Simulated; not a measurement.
# O8Mo2Hg2, r2SCAN: a self-consistent calculation at fixed positions

Program: an electronic-structure code (development build), plane waves with its own PAW datasets. The cell is disordered. It was generated, and needn't be a real material.

## Input

Lengths are in Å, energies in eV and positions fractional. Keys for the starting density, mixing and convergence are left out.

```yaml
crystal:
  lattice:
    - [5.956919, 0.676917, -0.652466]
    - [0.168967, 5.078724, -0.101529]
    - [-0.91987, 1.09443, 6.022075]
  atoms:
    - { symbol: O, position: [0.40318, 0.847531, 0.315892] }
    - { symbol: O, position: [0.670081, 0.19396, 0.386336] }
    - { symbol: O, position: [0.11085, 0.948313, 0.380154] }
    - { symbol: O, position: [0.346283, 0.845433, 0.868675] }
    - { symbol: O, position: [0.018469, 0.056907, 0.638761] }
    - { symbol: O, position: [0.722182, 0.989982, 0.702868] }
    - { symbol: O, position: [0.064209, 0.989016, 0.970937] }
    - { symbol: O, position: [0.359993, 0.079323, 0.582178] }
    - { symbol: Mo, position: [0.762871, 0.777871, 0.165105] }
    - { symbol: Mo, position: [0.23222, 0.371265, 0.16331] }
    - { symbol: Hg, position: [0.115963, 0.512833, 0.628854] }
    - { symbol: Hg, position: [0.605046, 0.362113, 0.886979] }
kpoints:
  mp_grid: { grid: [3, 4, 3], shift: [0.0, 0.5, 0.0] }
magnetization:
  spin_polarized: false
scf:
  occupations: { method: fermi_dirac }
  lower_state_search: "off"
hamiltonian:
  pseudopotentials: { kind: paw }
  xc: r2scan
basis:
  ecutwfc: 500
```

## Result

- Free energy: -42100.7607 eV per cell, -3508.3967 eV per atom (its zero depends on the PAW datasets)
- Energy extrapolated to zero smearing: -42100.5685 eV per cell
- Valence electrons: 116
- k-points at the start of the run: 18
- Spin: not polarised

Electrons near each atom are the smooth valence density's integral over a sphere (radii in Å: O 0.95, Mo 1.40, Hg 1.40). The spheres may overlap, only waves up to 11 Å⁻¹ are summed, and the values aren't ionic charges.

| Atom | Electrons |
|---|---|
| O 1 | 5.30 |
| O 2 | 5.27 |
| O 3 | 5.32 |
| O 4 | 5.27 |
| O 5 | 5.24 |
| O 6 | 5.23 |
| O 7 | 5.28 |
| O 8 | 5.26 |
| Mo 9 | 11.86 |
| Mo 10 | 11.81 |
| Hg 11 | 18.42 |
| Hg 12 | 18.44 |

Long-wave Fourier components of the smooth valence density, as its integral over the cell times exp(-iG·r), in electrons:

| h k l | d, Å | Re | Im |
|---|---|---|---|
| 0 0 1 | 5.906 | 1.83 | 8.89 |
| 1 0 0 | 5.759 | 1.37 | -8.81 |
| 0 1 0 | 4.932 | 0.60 | -6.65 |
| 1 0 -1 | 4.795 | -14.3 | 10.9 |
| 0 1 1 | 4.208 | 2.76 | -8.16 |
| 1 1 0 | 4.156 | 0.38 | 13.8 |
| 1 0 1 | 3.673 | -11.6 | 12.6 |
| 0 1 -1 | 3.469 | -15.2 | 4.88 |
| 1 1 -1 | 3.439 | 14.8 | -15.3 |
| 1 -1 0 | 3.437 | -0.62 | -2.08 |
| 1 -1 -1 | 3.437 | 12.9 | 4.27 |
| 1 1 1 | 3.360 | 6.10 | 8.11 |
| 1 0 -2 | 2.959 | 13.7 | 21.0 |
| 0 0 2 | 2.953 | -6.15 | -5.89 |

This state isn't known to be the ground state.
